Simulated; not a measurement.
# CFe2Sr3O6, LDA +U: a self-consistent calculation at fixed positions

Program: an electronic-structure code (development build), plane waves with its own PAW datasets. The cell is a known structure type with other elements put in, at an estimated volume. It was generated, and needn't be a real material.

## Input

Lengths are in Å, energies in eV and positions fractional. Keys for the starting density, mixing and convergence are left out.

```yaml
crystal:
  lattice:
    - [2.759896, 4.776125, 0.0]
    - [2.759896, -4.776125, 0.0]
    - [1.845551, 0.0, -5.567381]
  atoms:
    - { symbol: C, position: [0.0, 0.0, 0.0] }
    - { symbol: Fe, position: [0.6675, 0.3325, 0.0] }
    - { symbol: Fe, position: [0.3325, 0.6675, 0.0] }
    - { symbol: Sr, position: [0.5, 0.5, 0.5] }
    - { symbol: Sr, position: [0.8315, 0.1685, 0.5] }
    - { symbol: Sr, position: [0.1685, 0.8315, 0.5] }
    - { symbol: O, position: [0.6185, 0.9303, 0.2103] }
    - { symbol: O, position: [0.0697, 0.3815, 0.7897] }
    - { symbol: O, position: [0.3815, 0.0697, 0.7897] }
    - { symbol: O, position: [0.9303, 0.6185, 0.2103] }
    - { symbol: O, position: [0.7499, 0.7499, 0.8031] }
    - { symbol: O, position: [0.2501, 0.2501, 0.1969] }
kpoints:
  mp_grid: { grid: [4, 4, 3], shift: [0.5, 0.5, 0.0] }
magnetization:
  spin_polarized: false
scf:
  occupations: { method: fermi_dirac, width: 0.065 }
  lower_state_search: "off"
hamiltonian:
  pseudopotentials: { kind: paw }
  xc: lda
  hubbard:
    projectors: all-electron-ortho-atomic
    sites:
      - { species: Fe, l: d, u_eff: 3.55 }
      - { species: O, l: p, u_eff: 4.55 }
basis:
  ecutwfc: 420
```

## Result

- Free energy: -22729.6831 eV per cell, -1894.1403 eV per atom (its zero depends on the PAW datasets)
- Energy extrapolated to zero smearing: -22729.6831 eV per cell
- Valence electrons: 102
- k-points at the start of the run: 16
- Spin: not polarised

Electrons near each atom are the smooth valence density's integral over a sphere (radii in Å: C 1.06, Fe 1.40, Sr 1.40, O 0.95). The spheres may overlap, only waves up to 11 Å⁻¹ are summed, and the values aren't ionic charges.

| Atom | Electrons |
|---|---|
| C 1 | 2.86 |
| Fe 2 | 15.30 |
| Fe 3 | 15.30 |
| Sr 4 | 8.31 |
| Sr 5 | 8.29 |
| Sr 6 | 8.29 |
| O 7 | 5.65 |
| O 8 | 5.65 |
| O 9 | 5.65 |
| O 10 | 5.65 |
| O 11 | 5.63 |
| O 12 | 5.63 |

Eigenvalues of the Hubbard occupation matrices (for one spin):

- Fe 2 3d: 0.14 0.15 0.98 0.99 0.99
- Fe 3 3d: 0.14 0.15 0.98 0.99 0.99
- O 7 2p: 0.83 0.89 0.89
- O 8 2p: 0.83 0.89 0.89
- O 9 2p: 0.83 0.89 0.89
- O 10 2p: 0.83 0.89 0.89
- O 11 2p: 0.83 0.88 0.89
- O 12 2p: 0.83 0.88 0.89

Long-wave Fourier components of the smooth valence density, as its integral over the cell times exp(-iG·r), in electrons:

| h k l | d, Å | Re | Im |
|---|---|---|---|
| 0 0 1 | 5.567 | 18.1 | 0.00 |
| 1 -1 0 | 4.776 | -8.56 | 0.00 |
| 0 1 0 | 4.594 | -8.79 | 0.00 |
| 1 0 0 | 4.594 | -8.79 | 0.00 |
| 0 1 1 | 4.150 | -8.37 | 0.00 |
| 1 0 1 | 4.150 | -8.37 | 0.00 |
| 1 -1 1 | 3.625 | -8.58 | 0.00 |
| 1 -1 -1 | 3.625 | -8.58 | 0.00 |
| 0 1 -1 | 3.143 | -10.1 | 0.00 |
| 1 0 -1 | 3.143 | -10.1 | 0.00 |
| 0 0 2 | 2.784 | 14.0 | 0.00 |
| 0 1 2 | 2.739 | -11.0 | 0.00 |
| 1 0 2 | 2.739 | -11.0 | 0.00 |
| 1 1 1 | 2.723 | 8.97 | 0.00 |

This state isn't known to be the ground state.
